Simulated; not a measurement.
# Ba3Bi3Na3, r2SCAN: a self-consistent calculation at fixed positions

Program: an electronic-structure code (development build), plane waves with its own PAW datasets. The cell is a slab in vacuum. It was generated, and needn't be a real material.

## Input

Lengths are in Å, energies in eV and positions fractional. Keys for the starting density, mixing and convergence are left out.

```yaml
crystal:
  lattice:
    - [8.641463, 0.0, 0.0]
    - [-0.167341, -4.956033, 0.0]
    - [0.0, 0.0, 17.415396]
  atoms:
    - { symbol: Ba, position: [0.779342, 0.050968, 0.288318] }
    - { symbol: Ba, position: [0.628344, 0.001805, 0.052822] }
    - { symbol: Ba, position: [0.259013, 0.014176, 0.228289] }
    - { symbol: Bi, position: [0.033275, 0.005094, 0.045912] }
    - { symbol: Na, position: [0.279649, 0.448595, 0.045599] }
    - { symbol: Na, position: [0.389278, 0.566771, 0.360669] }
    - { symbol: Na, position: [0.928565, 0.521907, 0.145321] }
    - { symbol: Bi, position: [0.083238, 0.5251, 0.338141] }
    - { symbol: Bi, position: [0.543446, 0.52453, 0.179154] }
kpoints:
  mp_grid: { grid: [2, 4, 1], shift: [0.0, 0.5, 0.0] }
magnetization:
  spin_polarized: false
scf:
  occupations: { method: fermi_dirac, width: 0.0258 }
  lower_state_search: "off"
hamiltonian:
  pseudopotentials: { kind: paw }
  xc: r2scan
basis:
  ecutwfc: 500
```

## Result

- Free energy: -59596.7533 eV per cell, -6621.8615 eV per atom (its zero depends on the PAW datasets)
- Energy extrapolated to zero smearing: -59596.7498 eV per cell
- Valence electrons: 102
- k-points at the start of the run: 4
- Spin: not polarised

Electrons near each atom are the smooth valence density's integral over a sphere (radii in Å: Ba 1.40, Bi 1.40, Na 1.40). The spheres may overlap, only waves up to 11 Å⁻¹ are summed, and the values aren't ionic charges.

| Atom | Electrons |
|---|---|
| Ba 1 | 7.32 |
| Ba 2 | 7.36 |
| Ba 3 | 7.38 |
| Bi 4 | 12.90 |
| Na 5 | 8.25 |
| Na 6 | 8.33 |
| Na 7 | 8.30 |
| Bi 8 | 12.97 |
| Bi 9 | 13.02 |

Long-wave Fourier components of the smooth valence density, as the integral over the cell of the density times exp(-iG·r), in electrons:

| h k l | d, Å | Re | Im |
|---|---|---|---|
| 0 0 1 | 17.415 | 29.0 | -68.3 |
| 0 0 2 | 8.708 | -8.97 | -14.3 |
| 1 0 0 | 8.636 | 7.75 | -10.4 |
| 1 0 1 | 7.737 | -2.85 | 0.97 |
| 1 0 -1 | 7.737 | 7.79 | 4.64 |
| 1 0 2 | 6.132 | 16.2 | 1.21 |
| 1 0 -2 | 6.132 | -2.36 | -7.94 |
| 0 0 3 | 5.805 | 18.7 | -15.1 |
| 0 1 0 | 4.956 | -15.1 | 2.43 |
| 1 0 3 | 4.818 | 9.42 | -20.7 |
| 1 0 -3 | 4.818 | 19.6 | -7.08 |
| 0 1 1 | 4.767 | 13.4 | 12.7 |
| 0 1 -1 | 4.767 | 7.09 | -20.5 |
| 1 -1 0 | 4.363 | 7.61 | 13.6 |

This state isn't known to be the ground state.
